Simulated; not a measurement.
# K4Mn2, r2SCANh: a self-consistent calculation at fixed positions

Program: an electronic-structure code (development build), plane waves with its own PAW datasets. The cell is a known structure type with other elements put in, at an estimated volume. It was generated, and needn't be a real material.

## Input

Lengths are in Å, energies in eV and positions fractional. Keys for the starting density, mixing and convergence are left out.

```yaml
crystal:
  lattice:
    - [3.266034, 5.651229, 0.0]
    - [3.266034, -5.651229, 0.0]
    - [0.0, 0.0, -6.888363]
  atoms:
    - { symbol: K, position: [0.6667, 0.3333, 0.75] }
    - { symbol: K, position: [0.3333, 0.6667, 0.25] }
    - { symbol: Mn, position: [0.3333, 0.6667, 0.75], spin: 4.5 }
    - { symbol: Mn, position: [0.6667, 0.3333, 0.25], spin: -4.5 }
    - { symbol: K, position: [0.0, 0.0, 0.0] }
    - { symbol: K, position: [0.0, 0.0, 0.5] }
kpoints:
  mp_grid: { grid: [2, 2, 2], shift: [0, 0, 0] }
magnetization:
  spin_polarized: true
scf:
  occupations: { method: fermi_dirac }
hamiltonian:
  pseudopotentials: { kind: paw }
  xc: r2scanh
basis:
  ecutwfc: 500
```

## Result

The hybrid ran on the mesh above. Its free energy and density were then corrected to a 3×3×3 mesh, by adding the change that an r2SCAN run showed between the two meshes.

- Free energy: -13972.9307 eV per cell, -2328.8218 eV per atom (its zero depends on the PAW datasets)
- Valence electrons: 66
- k-points at the start of the run: 6
- Spin: collinear
- Total spin moment of the cell: about 0.0 μB

Electrons near each atom are the smooth valence density's integral over a sphere (radii in Å: K 1.40, Mn 1.40). The spheres may overlap, only waves up to 11 Å⁻¹ are summed, and the values aren't ionic charges. The spin moments are the program's own, from other spheres that don't overlap.

| Atom | Electrons | Spin moment, μB |
|---|---|---|
| K 1 | 7.84 | 0.00 |
| K 2 | 7.84 | 0.00 |
| Mn 3 | 13.57 | 5.12 |
| Mn 4 | 13.57 | -5.08 |
| K 5 | 7.83 | 0.00 |
| K 6 | 7.83 | 0.00 |

Long-wave Fourier components of the smooth valence density, as its integral over the cell times exp(-iG·r), in electrons:

| h k l | d, Å | Re | Im |
|---|---|---|---|
| 0 1 0 | 5.655 | -6.03 | 0.02 |
| 1 0 0 | 5.655 | -6.03 | -0.02 |
| 1 -1 0 | 5.651 | -6.05 | -0.03 |
| 0 1 1 | 4.371 | -9.91 | 0.00 |
| 0 1 -1 | 4.371 | 9.91 | 0.00 |
| 1 0 1 | 4.371 | 9.91 | 0.00 |
| 1 0 -1 | 4.371 | -9.91 | 0.00 |
| 1 -1 1 | 4.369 | -9.91 | 0.01 |
| 1 -1 -1 | 4.369 | 9.91 | -0.01 |
| 0 0 2 | 3.444 | -22.0 | 0.00 |
| 1 1 0 | 3.266 | 42.8 | 0.00 |
| 1 -2 0 | 3.264 | 42.7 | -0.01 |
| 2 -1 0 | 3.264 | 42.7 | -0.01 |
| 1 1 1 | 2.951 | 0.00 | 0.05 |

This state isn't known to be the ground state.
